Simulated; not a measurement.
# Ho2Ag2, PBE: a self-consistent calculation at fixed positions

Program: an electronic-structure code (development build), plane waves with its own PAW datasets. The cell matches entry 1509378 of the Crystallography Open Database, at 1.007 times its volume per atom.

## Input

Lengths are in Å, energies in eV and positions fractional. Keys for the starting density, mixing and convergence are left out.

```yaml
crystal:
  lattice:
    - [3.60052164, 3.60052164, 0.0]
    - [0.0, 3.60052164, 3.60052164]
    - [3.60052164, 0.0, 3.60052164]
  atoms:
    - { symbol: Ho, position: [0.25, 0.25, 0.25], spin: 4.0 }
    - { symbol: Ho, position: [0.75, 0.75, 0.75], spin: -4.0 }
    - { symbol: Ag, position: [0.0, 0.0, 0.0], spin: 0.0 }
    - { symbol: Ag, position: [0.5, 0.5, 0.5], spin: 0.0 }
kpoints:
  mp_grid: { grid: [4, 4, 4], shift: [0.0, 0.0, 0.0] }
magnetization:
  spin_polarized: true
scf:
  occupations: { method: fermi_dirac }
hamiltonian:
  pseudopotentials: { kind: paw }
  xc: pbe
basis:
  ecutwfc: 420
```

## Result

- Free energy: -37821.2165 eV per cell, -9455.3041 eV per atom (its zero depends on the PAW datasets)
- Energy extrapolated to zero smearing: -37821.1039 eV per cell
- Valence electrons: 80
- k-points at the start of the run: 36 (the crystal's symmetry wasn't imposed)
- Spin: collinear
- Total spin moment of the cell: about 0.0 μB

Electrons near each atom are the smooth valence density's integral over a sphere (radii in Å: Ho 1.40, Ag 1.40). The spheres may overlap, only waves up to 11 Å⁻¹ are summed, and the values aren't ionic charges. The spin moments are the program's own, from other spheres that don't overlap.

| Atom | Electrons | Spin moment, μB |
|---|---|---|
| Ho 1 | 18.86 | 3.54 |
| Ho 2 | 18.86 | -3.54 |
| Ag 3 | 18.15 | 0.00 |
| Ag 4 | 18.15 | 0.00 |

Long-wave Fourier components of the smooth valence density, as its integral over the cell times exp(-iG·r), in electrons:

| h k l | d, Å | Re | Im |
|---|---|---|---|
| 1 0 1 | 3.600 | -1.76 | 0.00 |
| 0 1 1 | 3.600 | -1.76 | 0.00 |
| 1 1 0 | 3.600 | -1.76 | 0.00 |
| 2 1 1 | 2.546 | 45.8 | 0.00 |
| 0 1 -1 | 2.546 | 45.8 | 0.00 |
| 1 0 -1 | 2.546 | 45.8 | 0.00 |
| 1 1 2 | 2.546 | 45.8 | 0.00 |
| 1 2 1 | 2.546 | 45.8 | 0.00 |
| 1 -1 0 | 2.546 | 45.8 | 0.00 |
| 0 0 2 | 2.079 | -2.38 | 0.00 |
| 0 2 0 | 2.079 | -2.37 | 0.00 |
| 2 0 0 | 2.079 | -2.37 | 0.00 |
| 2 2 2 | 2.079 | -2.37 | 0.00 |
| 2 0 2 | 1.800 | 30.5 | 0.00 |

This state isn't known to be the ground state. An open f shell has many self-consistent states, and a run often ends in a higher one.
